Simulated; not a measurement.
# Co2F6K2, PBE: a self-consistent calculation at fixed positions

Program: an electronic-structure code (development build), plane waves with its own PAW datasets. The cell is a known structure type with other elements put in, at an estimated volume. It was generated, and needn't be a real material.

## Input

Lengths are in Å, energies in eV and positions fractional. Keys for the starting density, mixing and convergence are left out.

```yaml
crystal:
  lattice:
    - [0.0, 4.12233174, 4.12233174]
    - [4.12233174, 0.0, 4.12233174]
    - [4.12233174, 4.12233174, 0.0]
  symmetry: { detect: false, time_reversal: true }
  atoms:
    - { symbol: Co, position: [0.0, 0.0, 0.0], spin: 3.0 }
    - { symbol: Co, position: [0.5, 0.5, 0.5], spin: -3.0 }
    - { symbol: F, position: [0.75, 0.25, 0.25] }
    - { symbol: F, position: [0.25, 0.75, 0.75] }
    - { symbol: F, position: [0.25, 0.75, 0.25] }
    - { symbol: F, position: [0.75, 0.25, 0.75] }
    - { symbol: F, position: [0.25, 0.25, 0.75] }
    - { symbol: F, position: [0.75, 0.75, 0.25] }
    - { symbol: K, position: [0.25, 0.25, 0.25] }
    - { symbol: K, position: [0.75, 0.75, 0.75] }
kpoints:
  mp_grid: { grid: [4, 4, 4], shift: [0.0, 0.0, 0.0] }
magnetization:
  spin_polarized: true
scf:
  occupations: { method: fermi_dirac }
hamiltonian:
  pseudopotentials: { kind: paw }
  xc: pbe
basis:
  ecutwfc: 420
```

## Result

- Free energy: -18183.4410 eV per cell, -1818.3441 eV per atom (its zero depends on the PAW datasets)
- Energy extrapolated to zero smearing: -18183.4066 eV per cell
- Valence electrons: 94
- k-points at the start of the run: 36
- Spin: collinear
- Total spin moment of the cell: about 0.0 μB

Electrons near each atom are the smooth valence density's integral over a sphere (radii in Å: Co 1.39, F 0.96, K 1.40). The spheres may overlap, only waves up to 11 Å⁻¹ are summed, and the values aren't ionic charges. The spin moments are the program's own, from other spheres that don't overlap.

| Atom | Electrons | Spin moment, μB |
|---|---|---|
| Co 1 | 16.36 | 2.49 |
| Co 2 | 16.36 | -2.49 |
| F 3 | 6.70 | 0.00 |
| F 4 | 6.70 | 0.00 |
| F 5 | 6.70 | 0.00 |
| F 6 | 6.70 | 0.00 |
| F 7 | 6.70 | 0.00 |
| F 8 | 6.70 | 0.00 |
| K 9 | 7.83 | 0.00 |
| K 10 | 7.83 | 0.00 |

Long-wave Fourier components of the smooth valence density, as its integral over the cell times exp(-iG·r), in electrons:

| h k l | d, Å | Re | Im |
|---|---|---|---|
| 0 1 0 | 4.760 | 0.02 | 0.00 |
| 0 1 1 | 4.122 | 27.8 | 0.00 |
| 1 0 1 | 4.122 | 27.8 | 0.00 |
| 1 1 0 | 4.122 | 27.8 | 0.00 |
| 0 1 -1 | 2.915 | 23.5 | 0.00 |
| 1 0 -1 | 2.915 | 23.5 | 0.00 |
| 1 1 2 | 2.915 | 23.5 | 0.00 |
| 1 2 1 | 2.915 | 23.5 | 0.00 |
| 1 -1 0 | 2.915 | 23.5 | 0.00 |
| 2 1 1 | 2.915 | 23.4 | 0.00 |
| 1 1 -1 | 2.486 | -0.03 | 0.00 |
| 1 2 0 | 2.486 | 0.04 | 0.00 |
| 2 1 0 | 2.486 | -0.04 | 0.00 |
| 2 2 1 | 2.486 | 0.04 | 0.00 |

This state isn't known to be the ground state.
